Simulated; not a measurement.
# Os2GdSi2, r2SCAN: a self-consistent calculation at fixed positions

Program: an electronic-structure code (development build), plane waves with its own PAW datasets. The cell is a known structure type with other elements put in, then strained and with its atoms displaced. It was generated, and needn't be a real material.

## Input

Lengths are in Å, energies in eV and positions fractional. Keys for the starting density, mixing and convergence are left out.

```yaml
crystal:
  lattice:
    - [0.000376, 4.169732, -0.002161]
    - [4.167362, 0.000376, 0.002357]
    - [2.08113, 2.087566, -4.843521]
  atoms:
    - { symbol: Os, position: [0.786896, 0.251968, 0.498288] }
    - { symbol: Os, position: [0.252562, 0.736315, 0.494146] }
    - { symbol: Gd, position: [0.963622, 0.983455, 0.006321] }
    - { symbol: Si, position: [0.41337, 0.380354, 0.234376] }
    - { symbol: Si, position: [0.5981, 0.643779, 0.754583] }
kpoints:
  mp_grid: { grid: [5, 5, 4], shift: [0.5, 0.5, 0.0] }
magnetization:
  spin_polarized: false
scf:
  occupations: { method: fermi_dirac }
  lower_state_search: standard
hamiltonian:
  pseudopotentials: { kind: paw }
  xc: r2scan
basis:
  ecutwfc: 500
```

## Result

- Free energy: -33414.8362 eV per cell, -6682.9672 eV per atom (its zero depends on the PAW datasets)
- Energy extrapolated to zero smearing: -33414.7390 eV per cell
- Valence electrons: 58
- k-points at the start of the run: 51
- Spin: not polarised

Electrons near each atom are the smooth valence density's integral over a sphere (radii in Å: Os 1.40, Gd 1.40, Si 1.40). The spheres may overlap, only waves up to 11 Å⁻¹ are summed, and the values aren't ionic charges.

| Atom | Electrons |
|---|---|
| Os 1 | 15.09 |
| Os 2 | 15.10 |
| Gd 3 | 15.88 |
| Si 4 | 4.06 |
| Si 5 | 4.07 |

Long-wave Fourier components of the smooth valence density, as its integral over the cell times exp(-iG·r), in electrons:

| h k l | d, Å | Re | Im |
|---|---|---|---|
| 0 0 1 | 4.844 | -11.1 | -1.17 |
| 1 0 1 | 3.831 | 7.44 | 2.67 |
| 0 1 0 | 3.830 | 8.92 | 1.46 |
| 1 0 0 | 3.829 | 11.5 | 2.69 |
| 0 1 1 | 3.827 | 11.1 | 1.02 |
| 1 1 1 | 2.948 | -5.66 | 3.97 |
| 1 -1 0 | 2.947 | -5.37 | 4.30 |
| 1 0 2 | 2.554 | 11.9 | 1.22 |
| 0 1 -1 | 2.554 | 10.3 | 1.19 |
| 1 0 -1 | 2.552 | 7.87 | 2.56 |
| 0 1 2 | 2.551 | 8.56 | 0.12 |
| 1 -1 1 | 2.519 | 23.3 | -1.31 |
| 1 1 0 | 2.518 | 23.1 | 1.59 |
| 1 1 2 | 2.518 | 23.1 | 1.65 |

This state isn't known to be the ground state.
